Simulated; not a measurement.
# Y2As2, a composed functional: a self-consistent calculation at fixed positions

Program: an electronic-structure code (development build), plane waves with its own PAW datasets. The cell is strained, with displaced atoms. It was generated, and needn't be a real material.

## Input

Lengths are in Å, energies in eV and positions fractional. Keys for the starting density, mixing and convergence are left out.

```yaml
crystal:
  lattice:
    - [-2.99484, 5.929426, 2.834729]
    - [2.909489, -0.032069, 2.813516]
    - [2.907075, 2.935658, -0.029656]
  atoms:
    - { symbol: "Y", position: [0.248232, 0.764589, 0.490096] }
    - { symbol: "Y", position: [0.726037, 0.312308, 0.425413] }
    - { symbol: As, position: [0.042904, 0.104345, 0.966136] }
    - { symbol: As, position: [0.563861, 0.482681, 0.933716] }
kpoints:
  mp_grid: { grid: [3, 5, 5], shift: [0.5, 0.5, 0.0] }
magnetization:
  spin_polarized: false
scf:
  occupations: { method: fermi_dirac }
  lower_state_search: "off"
hamiltonian:
  pseudopotentials: { kind: paw }
  xc: { exchange: { b88: 0.57, rpbe: 0.43 }, correlation: pbesol }
basis:
  ecutwfc: 420
```

## Result

- Free energy: -17479.5421 eV per cell, -4369.8855 eV per atom (its zero depends on the PAW datasets)
- Energy extrapolated to zero smearing: -17479.5417 eV per cell
- Valence electrons: 52
- k-points at the start of the run: 38
- Spin: not polarised

Electrons near each atom are the smooth valence density's integral over a sphere (radii in Å: Y 1.40, As 1.40). The spheres may overlap, only waves up to 11 Å⁻¹ are summed, and the values aren't ionic charges.

| Atom | Electrons |
|---|---|
| Y 1 | 8.95 |
| Y 2 | 9.07 |
| As 3 | 14.34 |
| As 4 | 14.47 |

Long-wave Fourier components of the smooth valence density, as its integral over the cell times exp(-iG·r), in electrons:

| h k l | d, Å | Re | Im |
|---|---|---|---|
| 1 0 0 | 6.760 | -0.65 | 1.63 |
| 1 0 1 | 3.546 | 3.15 | 0.34 |
| 0 1 1 | 3.494 | -0.22 | -10.4 |
| 0 1 0 | 3.438 | -4.06 | -7.60 |
| 2 0 0 | 3.380 | 5.35 | -15.5 |
| 1 -1 0 | 3.363 | 8.69 | -4.93 |
| 0 0 1 | 3.362 | 9.45 | 3.69 |
| 1 1 1 | 3.315 | 7.39 | -6.99 |
| 2 0 1 | 2.958 | 27.7 | -3.05 |
| 1 -1 -1 | 2.929 | 26.1 | -5.72 |
| 1 1 0 | 2.833 | 24.8 | -12.2 |
| 2 -1 0 | 2.712 | 6.05 | 9.60 |
| 1 0 -1 | 2.661 | 0.65 | 2.67 |
| 2 1 1 | 2.637 | -2.06 | -4.84 |

This state isn't known to be the ground state.
